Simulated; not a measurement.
# Ru3ErB2, a composed functional +U: a self-consistent calculation at fixed positions

Program: an electronic-structure code (development build), plane waves with its own PAW datasets. The cell is a known structure type with other elements put in, then strained and with its atoms displaced. It was generated, and needn't be a real material.

## Input

Lengths are in Å, energies in eV and positions fractional. Keys for the starting density, mixing and convergence are left out.

```yaml
crystal:
  lattice:
    - [2.72213, 4.679753, 0.0007]
    - [-2.757896, 4.700403, 0.011864]
    - [-0.006158, 0.004001, 3.054746]
  atoms:
    - { symbol: Ru, position: [0.509855, 0.504894, 0.480506] }
    - { symbol: Ru, position: [0.482839, 0.020246, 0.509465] }
    - { symbol: Ru, position: [0.015905, 0.503696, 0.482137] }
    - { symbol: Er, position: [0.007891, 0.992607, 0.003936] }
    - { symbol: B, position: [0.32421, 0.351906, 0.014443] }
    - { symbol: B, position: [0.659627, 0.669697, 0.988542] }
kpoints:
  mp_grid: { grid: [4, 4, 6], shift: [0.5, 0.0, 0.0] }
magnetization:
  spin_polarized: false
scf:
  occupations: { method: fermi_dirac, width: 0.097 }
hamiltonian:
  pseudopotentials: { kind: paw }
  xc: { exchange: b88, correlation: none }
  hubbard:
    projectors: all-electron-ortho-atomic
    sites:
      - { species: Er, l: f, u_eff: 3.81 }
      - { species: Ru, l: d, u_eff: 2.9 }
basis:
  ecutwfc: 420
```

## Result

- Free energy: -29798.8087 eV per cell, -4966.4681 eV per atom (its zero depends on the PAW datasets)
- Energy extrapolated to zero smearing: -29798.7156 eV per cell
- Valence electrons: 76
- k-points at the start of the run: 48
- Spin: not polarised

Electrons near each atom are the smooth valence density's integral over a sphere (radii in Å: Ru 1.40, Er 1.40, B 1.15). The spheres may overlap, only waves up to 11 Å⁻¹ are summed, and the values aren't ionic charges.

| Atom | Electrons |
|---|---|
| Ru 1 | 15.65 |
| Ru 2 | 15.54 |
| Ru 3 | 15.63 |
| Er 4 | 20.12 |
| B 5 | 3.27 |
| B 6 | 3.09 |

Eigenvalues of the Hubbard occupation matrices (for one spin):

- Ru 1 4d: 0.59 0.69 0.72 0.80 0.85
- Ru 2 4d: 0.61 0.69 0.72 0.79 0.86
- Ru 3 4d: 0.60 0.69 0.72 0.79 0.85
- Er 4 4f: 0.01 0.90 0.96 0.99 0.99 0.99 1.00

Long-wave Fourier components of the smooth valence density, as its integral over the cell times exp(-iG·r), in electrons:

| h k l | d, Å | Re | Im |
|---|---|---|---|
| 0 1 0 | 4.747 | 2.75 | 0.06 |
| 1 0 0 | 4.716 | 3.08 | -2.91 |
| 1 1 0 | 4.690 | 3.25 | 0.63 |
| 0 0 1 | 3.055 | -11.8 | -2.15 |
| 1 -1 0 | 2.740 | 7.15 | -2.67 |
| 1 2 0 | 2.725 | 7.00 | 1.55 |
| 2 1 0 | 2.707 | 7.19 | 3.49 |
| 0 1 1 | 2.575 | 20.1 | 3.45 |
| 1 0 -1 | 2.566 | 20.3 | 1.24 |
| 0 1 -1 | 2.563 | 20.1 | -0.87 |
| 1 1 1 | 2.563 | 20.4 | -1.32 |
| 1 0 1 | 2.561 | 20.0 | -0.22 |
| 1 1 -1 | 2.557 | 20.0 | 0.47 |
| 0 2 0 | 2.374 | 33.5 | -1.48 |

This state isn't known to be the ground state.
